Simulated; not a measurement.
# Li2N2O6, PBE: a self-consistent calculation at fixed positions

Program: an electronic-structure code (development build), plane waves with its own PAW datasets. The cell is strained, with displaced atoms. It was generated, and needn't be a real material.

## Input

Lengths are in Å, energies in eV and positions fractional. Keys for the starting density, mixing and convergence are left out.

```yaml
crystal:
  lattice:
    - [1.859552, -4.225691, 0.048389]
    - [0.013674, 2.583084, -3.932231]
    - [5.666727, 0.025637, -0.003297]
  atoms:
    - { symbol: Li, position: [0.019005, 0.035062, 0.988871] }
    - { symbol: Li, position: [0.989808, 0.500937, 0.491655] }
    - { symbol: "N", position: [0.474029, 0.717928, 0.767261] }
    - { symbol: "N", position: [0.480911, 0.235703, 0.242425] }
    - { symbol: O, position: [0.990767, 0.757712, 0.768927] }
    - { symbol: O, position: [0.529186, 0.24583, 0.757422] }
    - { symbol: O, position: [0.019646, 0.277234, 0.775808] }
    - { symbol: O, position: [0.005127, 0.242801, 0.243772] }
    - { symbol: O, position: [0.473405, 0.748908, 0.261893] }
    - { symbol: O, position: [0.998594, 0.765995, 0.258473] }
kpoints:
  mp_grid: { grid: [5, 5, 4], shift: [0.0, 0.0, 0.0] }
magnetization:
  spin_polarized: false
scf:
  occupations: { method: fermi_dirac }
  lower_state_search: "off"
hamiltonian:
  pseudopotentials: { kind: paw }
  xc: pbe
basis:
  ecutwfc: 420
```

## Result

- Free energy: -4550.4799 eV per cell, -455.0480 eV per atom (its zero depends on the PAW datasets)
- Energy extrapolated to zero smearing: -4550.2810 eV per cell
- Valence electrons: 52
- k-points at the start of the run: 51
- Spin: not polarised

Electrons near each atom are the smooth valence density's integral over a sphere (radii in Å: Li 1.40, N 1.02, O 0.95). The spheres may overlap, only waves up to 11 Å⁻¹ are summed, and the values aren't ionic charges.

| Atom | Electrons |
|---|---|
| Li 1 | 6.02 |
| Li 2 | 5.55 |
| N 3 | 3.95 |
| N 4 | 3.94 |
| O 5 | 5.23 |
| O 6 | 5.26 |
| O 7 | 5.26 |
| O 8 | 5.26 |
| O 9 | 5.24 |
| O 10 | 5.24 |

Long-wave Fourier components of the smooth valence density, as its integral over the cell times exp(-iG·r), in electrons:

| h k l | d, Å | Re | Im |
|---|---|---|---|
| 0 0 1 | 5.011 | 1.90 | -0.06 |
| 1 -1 0 | 3.916 | -0.35 | 0.15 |
| 0 1 0 | 3.902 | -0.23 | -0.48 |
| 1 0 1 | 3.839 | -0.47 | -0.51 |
| 0 1 1 | 3.572 | 6.51 | -3.31 |
| 1 -1 1 | 3.555 | 6.61 | 0.10 |
| 1 0 0 | 3.512 | 6.84 | -1.44 |
| 1 -1 -1 | 2.763 | 1.47 | 1.00 |
| 0 1 -1 | 2.746 | 1.13 | 0.23 |
| 1 0 2 | 2.729 | 1.55 | 2.41 |
| 0 0 2 | 2.506 | -22.8 | 3.71 |
| 0 1 2 | 2.420 | -1.22 | -0.53 |
| 1 -1 2 | 2.407 | -0.33 | 0.09 |
| 1 0 -1 | 2.397 | 1.63 | -0.31 |

This state isn't known to be the ground state.
